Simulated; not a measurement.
# Cs2Nd2Cd2Zn6, PBE: a self-consistent calculation at fixed positions

Program: an electronic-structure code (development build), plane waves with its own PAW datasets. The cell is a known structure type with other elements put in, then strained and with its atoms displaced. It was generated, and needn't be a real material.

## Input

Lengths are in Å, energies in eV and positions fractional. Keys for the starting density, mixing and convergence are left out.

```yaml
crystal:
  lattice:
    - [4.157591, -0.013106, 0.026003]
    - [2.102797, -7.633898, 0.248571]
    - [-0.068051, 0.336616, -10.670843]
  atoms:
    - { symbol: Cs, position: [0.762938, 0.511947, 0.24529] }
    - { symbol: Cs, position: [0.257744, 0.488022, 0.746561] }
    - { symbol: Nd, position: [0.022975, 0.002269, 0.496904] }
    - { symbol: Nd, position: [0.994141, 0.002715, 0.999503] }
    - { symbol: Cd, position: [0.466709, 0.076857, 0.253356] }
    - { symbol: Cd, position: [0.537868, 0.917757, 0.746239] }
    - { symbol: Zn, position: [0.372075, 0.251952, 0.450589] }
    - { symbol: Zn, position: [0.637333, 0.7441, 0.954142] }
    - { symbol: Zn, position: [0.63053, 0.748151, 0.550079] }
    - { symbol: Zn, position: [0.394048, 0.24385, 0.053617] }
    - { symbol: Zn, position: [0.068975, 0.872959, 0.240729] }
    - { symbol: Zn, position: [0.945535, 0.132975, 0.75311] }
kpoints:
  mp_grid: { grid: [5, 3, 2], shift: [0.0, 0.0, 0.5] }
magnetization:
  spin_polarized: false
scf:
  occupations: { method: fermi_dirac }
  lower_state_search: "off"
hamiltonian:
  pseudopotentials: { kind: paw }
  xc: pbe
basis:
  ecutwfc: 420
```

## Result

- Free energy: -62419.5960 eV per cell, -5201.6330 eV per atom (its zero depends on the PAW datasets)
- Energy extrapolated to zero smearing: -62418.8577 eV per cell
- Valence electrons: 158
- k-points at the start of the run: 15
- Spin: not polarised

Electrons near each atom are the smooth valence density's integral over a sphere (radii in Å: Cs 1.40, Nd 1.40, Cd 1.40, Zn 1.40). The spheres may overlap, only waves up to 11 Å⁻¹ are summed, and the values aren't ionic charges.

| Atom | Electrons |
|---|---|
| Cs 1 | 6.70 |
| Cs 2 | 6.69 |
| Nd 3 | 11.60 |
| Nd 4 | 11.64 |
| Cd 5 | 18.99 |
| Cd 6 | 18.95 |
| Zn 7 | 11.22 |
| Zn 8 | 11.13 |
| Zn 9 | 11.22 |
| Zn 10 | 11.20 |
| Zn 11 | 11.28 |
| Zn 12 | 11.24 |

Long-wave Fourier components of the smooth valence density, as its integral over the cell times exp(-iG·r), in electrons:

| h k l | d, Å | Re | Im |
|---|---|---|---|
| 0 0 1 | 10.655 | 0.10 | -0.69 |
| 0 1 0 | 7.616 | 57.6 | -0.12 |
| 0 1 -1 | 6.387 | 13.9 | 1.47 |
| 0 1 1 | 6.021 | -13.5 | -0.58 |
| 0 0 2 | 5.327 | -12.4 | -1.96 |
| 0 1 -2 | 4.499 | -15.1 | 0.12 |
| 0 1 2 | 4.243 | -11.9 | -0.09 |
| 1 1 0 | 4.016 | -23.5 | -1.43 |
| 1 0 0 | 4.005 | -22.5 | 0.15 |
| 0 2 0 | 3.808 | 3.09 | -1.34 |
| 1 1 -1 | 3.794 | -13.7 | 2.02 |
| 1 0 1 | 3.754 | -12.4 | 3.28 |
| 1 0 -1 | 3.743 | 14.2 | 2.39 |
| 1 1 1 | 3.724 | 17.5 | 1.89 |

This state isn't known to be the ground state.
